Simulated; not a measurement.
# Ni4B4Er3C3, BLYP: a self-consistent calculation at fixed positions

Program: an electronic-structure code (development build), plane waves with its own PAW datasets. The cell is a known structure type with other elements put in, then strained and with its atoms displaced. It was generated, and needn't be a real material.

## Input

Lengths are in Å, energies in eV and positions fractional. Keys for the starting density, mixing and convergence are left out.

```yaml
crystal:
  lattice:
    - [0.002984, 3.474704, 0.005233]
    - [3.465377, 0.002984, -0.00461]
    - [1.75079, 1.719992, -12.596127]
  atoms:
    - { symbol: Ni, position: [0.094697, 0.605091, 0.79338] }
    - { symbol: Ni, position: [0.582424, 0.102427, 0.797388] }
    - { symbol: Ni, position: [0.905975, 0.405697, 0.197532] }
    - { symbol: Ni, position: [0.397224, 0.891353, 0.204882] }
    - { symbol: B, position: [0.147802, 0.156468, 0.704771] }
    - { symbol: B, position: [0.854816, 0.853377, 0.296079] }
    - { symbol: B, position: [0.557181, 0.539662, 0.885315] }
    - { symbol: B, position: [0.443354, 0.441649, 0.115481] }
    - { symbol: Er, position: [0.998689, 0.988801, 0.003866] }
    - { symbol: C, position: [0.202679, 0.212225, 0.590191] }
    - { symbol: C, position: [0.792508, 0.804769, 0.403897] }
    - { symbol: C, position: [0.508446, 0.500539, 0.001485] }
    - { symbol: Er, position: [0.287499, 0.305708, 0.400364] }
    - { symbol: Er, position: [0.697097, 0.701997, 0.604437] }
kpoints:
  mp_grid: { grid: [5, 5, 2], shift: [0.0, 0.5, 0.5] }
magnetization:
  spin_polarized: false
scf:
  occupations: { method: gaussian, width: 0.0398 }
  lower_state_search: "off"
hamiltonian:
  pseudopotentials: { kind: paw }
  xc: blyp
basis:
  ecutwfc: 420
```

## Result

- Free energy: -61103.8526 eV per cell, -4364.5609 eV per atom (its zero depends on the PAW datasets)
- Energy extrapolated to zero smearing: -61103.8214 eV per cell
- Valence electrons: 162
- k-points at the start of the run: 25
- Spin: not polarised

Electrons near each atom are the smooth valence density's integral over a sphere (radii in Å: Ni 1.38, B 1.15, Er 1.40, C 1.06). The spheres may overlap, only waves up to 11 Å⁻¹ are summed, and the values aren't ionic charges.

| Atom | Electrons |
|---|---|
| Ni 1 | 18.28 |
| Ni 2 | 18.29 |
| Ni 3 | 18.29 |
| Ni 4 | 18.28 |
| B 5 | 3.58 |
| B 6 | 3.71 |
| B 7 | 3.48 |
| B 8 | 3.62 |
| Er 9 | 20.19 |
| C 10 | 4.09 |
| C 11 | 4.19 |
| C 12 | 4.43 |
| Er 13 | 20.19 |
| Er 14 | 20.18 |

Long-wave Fourier components of the smooth valence density, as its integral over the cell times exp(-iG·r), in electrons:

| h k l | d, Å | Re | Im |
|---|---|---|---|
| 0 0 1 | 12.596 | 7.79 | 0.06 |
| 0 0 2 | 6.298 | -22.0 | -2.42 |
| 0 0 3 | 4.199 | -13.6 | -3.42 |
| 1 0 0 | 3.443 | 4.52 | -1.73 |
| 1 0 1 | 3.441 | 2.94 | -1.08 |
| 0 1 1 | 3.434 | 4.31 | 1.25 |
| 0 1 0 | 3.432 | 2.59 | 2.28 |
| 1 0 -1 | 3.214 | 28.3 | 3.00 |
| 1 0 2 | 3.207 | 30.4 | -0.12 |
| 0 1 2 | 3.206 | 29.5 | -0.67 |
| 0 1 -1 | 3.200 | 27.6 | 0.63 |
| 0 0 4 | 3.149 | 8.12 | 0.53 |
| 1 0 -2 | 2.865 | -11.3 | 2.22 |
| 0 1 3 | 2.859 | -11.2 | 3.52 |

This state isn't known to be the ground state.
